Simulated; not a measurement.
# Ge2LuPd2, PBE0: a self-consistent calculation at fixed positions

Program: an electronic-structure code (development build), plane waves with its own PAW datasets. The cell is a known structure type with other elements put in, at an estimated volume. It was generated, and needn't be a real material.

## Input

Lengths are in Å, energies in eV and positions fractional. Keys for the starting density, mixing and convergence are left out.

```yaml
crystal:
  lattice:
    - [0.0, 4.124431, 0.0]
    - [4.124431, 0.0, 0.0]
    - [2.062215, 2.062215, -5.00482]
  atoms:
    - { symbol: Ge, position: [0.37, 0.37, 0.26] }
    - { symbol: Ge, position: [0.63, 0.63, 0.74] }
    - { symbol: Lu, position: [0.0, 0.0, 0.0] }
    - { symbol: Pd, position: [0.75, 0.25, 0.5] }
    - { symbol: Pd, position: [0.25, 0.75, 0.5] }
kpoints:
  mp_grid: { grid: [3, 3, 2], shift: [0, 0, 0] }
magnetization:
  spin_polarized: false
scf:
  occupations: { method: cold, width: 0.012 }
hamiltonian:
  pseudopotentials: { kind: paw }
  xc: pbe0
basis:
  ecutwfc: 420
```

## Result

The hybrid ran on the mesh above. Its free energy and density were then corrected to a 5×5×4 mesh, by adding the change that a PBE run showed between the two meshes.

- Free energy: -37274.7745 eV per cell, -7454.9549 eV per atom (its zero depends on the PAW datasets)
- Valence electrons: 89
- k-points at the start of the run: 8
- Spin: not polarised

Electrons near each atom are the smooth valence density's integral over a sphere (radii in Å: Ge 1.40, Lu 1.40, Pd 1.40). The spheres may overlap, only waves up to 11 Å⁻¹ are summed, and the values aren't ionic charges.

| Atom | Electrons |
|---|---|
| Ge 1 | 13.48 |
| Ge 2 | 13.48 |
| Lu 3 | 22.77 |
| Pd 4 | 17.81 |
| Pd 5 | 17.81 |

Long-wave Fourier components of the smooth valence density, as its integral over the cell times exp(-iG·r), in electrons:

| h k l | d, Å | Re | Im |
|---|---|---|---|
| 0 0 1 | 5.005 | -10.7 | 0.00 |
| 0 1 0 | 3.813 | 4.37 | 0.00 |
| 0 1 1 | 3.813 | 4.37 | 0.00 |
| 1 0 0 | 3.813 | 4.37 | 0.00 |
| 1 0 1 | 3.813 | 4.37 | 0.00 |
| 1 1 1 | 2.916 | 12.9 | 0.00 |
| 1 -1 0 | 2.916 | 12.9 | 0.00 |
| 0 1 2 | 2.594 | 29.2 | 0.00 |
| 1 0 2 | 2.594 | 29.2 | 0.00 |
| 0 1 -1 | 2.594 | 29.2 | 0.00 |
| 1 0 -1 | 2.594 | 29.2 | 0.00 |
| 1 1 2 | 2.520 | 34.1 | 0.00 |
| 1 -1 1 | 2.520 | 34.1 | 0.00 |
| 1 -1 -1 | 2.520 | 34.1 | 0.00 |

This state isn't known to be the ground state.
